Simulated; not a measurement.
# F3KMn, r2SCAN with spin-orbit coupling: a self-consistent calculation at fixed positions

Program: an electronic-structure code (development build), plane waves with its own PAW datasets. The cell is strained, with displaced atoms. It was generated, and needn't be a real material.

## Input

Lengths are in Å, energies in eV and positions fractional. Keys for the starting density, mixing and convergence are left out.

```yaml
crystal:
  lattice:
    - [4.203211, -0.008671, -0.027243]
    - [-0.008671, 4.163974, -0.00738]
    - [-0.027243, -0.00738, 4.145118]
  atoms:
    - { symbol: F, position: [0.52478, 0.005965, 0.013297] }
    - { symbol: F, position: [0.021582, 0.532586, 0.0555] }
    - { symbol: F, position: [0.986961, 0.975241, 0.488189] }
    - { symbol: K, position: [0.460321, 0.512399, 0.443984] }
    - { symbol: Mn, position: [0.00255, 0.034056, 0.031655], spin: 4.5, spin_axis: [0.13384, 0.27746, 0.95137] }
kpoints:
  mp_grid: { grid: [4, 4, 4], shift: [0.5, 0.5, 0.0] }
magnetization:
  noncollinear: true
  spin_orbit: true
scf:
  occupations: { method: fermi_dirac }
hamiltonian:
  pseudopotentials: { kind: paw_fr }
  xc: r2scan
basis:
  ecutwfc: 500
```

## Result

- Free energy: -7879.8025 eV per cell, -1575.9605 eV per atom (its zero depends on the PAW datasets)
- Energy extrapolated to zero smearing: -7879.8025 eV per cell
- Valence electrons: 45
- k-points at the start of the run: 64
- Spin: spinor wavefunctions
- Total spin moment of the cell: about (0.7, 1.4, 4.8) μB

Electrons near each atom are the smooth valence density's integral over a sphere (radii in Å: F 0.96, K 1.40, Mn 1.40). The spheres may overlap, only waves up to 11 Å⁻¹ are summed, and the values aren't ionic charges. The spin moments are the program's own, under a smooth weight round each atom that overlaps its neighbours', so an atom can show some of a neighbour's spin and they needn't add up to the total.

| Atom | Electrons | Spin moment (x, y, z), μB |
|---|---|---|
| F 1 | 6.76 | 0.04, 0.09, 0.31 |
| F 2 | 6.77 | 0.04, 0.09, 0.31 |
| F 3 | 6.77 | 0.05, 0.11, 0.37 |
| K 4 | 7.85 | 0.00, 0.00, 0.00 |
| Mn 5 | 14.37 | 0.58, 1.20, 4.12 |

Long-wave Fourier components of the smooth valence density, as its integral over the cell times exp(-iG·r), in electrons:

| h k l | d, Å | Re | Im |
|---|---|---|---|
| 1 0 0 | 4.203 | 12.1 | -1.13 |
| 0 1 0 | 4.164 | 11.7 | -0.01 |
| 0 0 1 | 4.145 | 11.6 | -7.71 |
| 1 0 -1 | 2.971 | 9.46 | 2.88 |
| 1 -1 0 | 2.964 | 9.31 | 3.50 |
| 1 1 0 | 2.952 | 9.63 | 2.70 |
| 0 1 -1 | 2.943 | 9.32 | -3.22 |
| 0 1 1 | 2.932 | 9.53 | -1.79 |
| 1 0 1 | 2.932 | 8.16 | -1.49 |
| 1 -1 -1 | 2.419 | -9.65 | 2.52 |
| 1 1 -1 | 2.418 | -9.26 | 0.13 |
| 1 -1 1 | 2.404 | -8.19 | -0.21 |
| 1 1 1 | 2.391 | -8.08 | -2.82 |
| 2 0 0 | 2.102 | 23.2 | -0.49 |

This state isn't known to be the ground state.
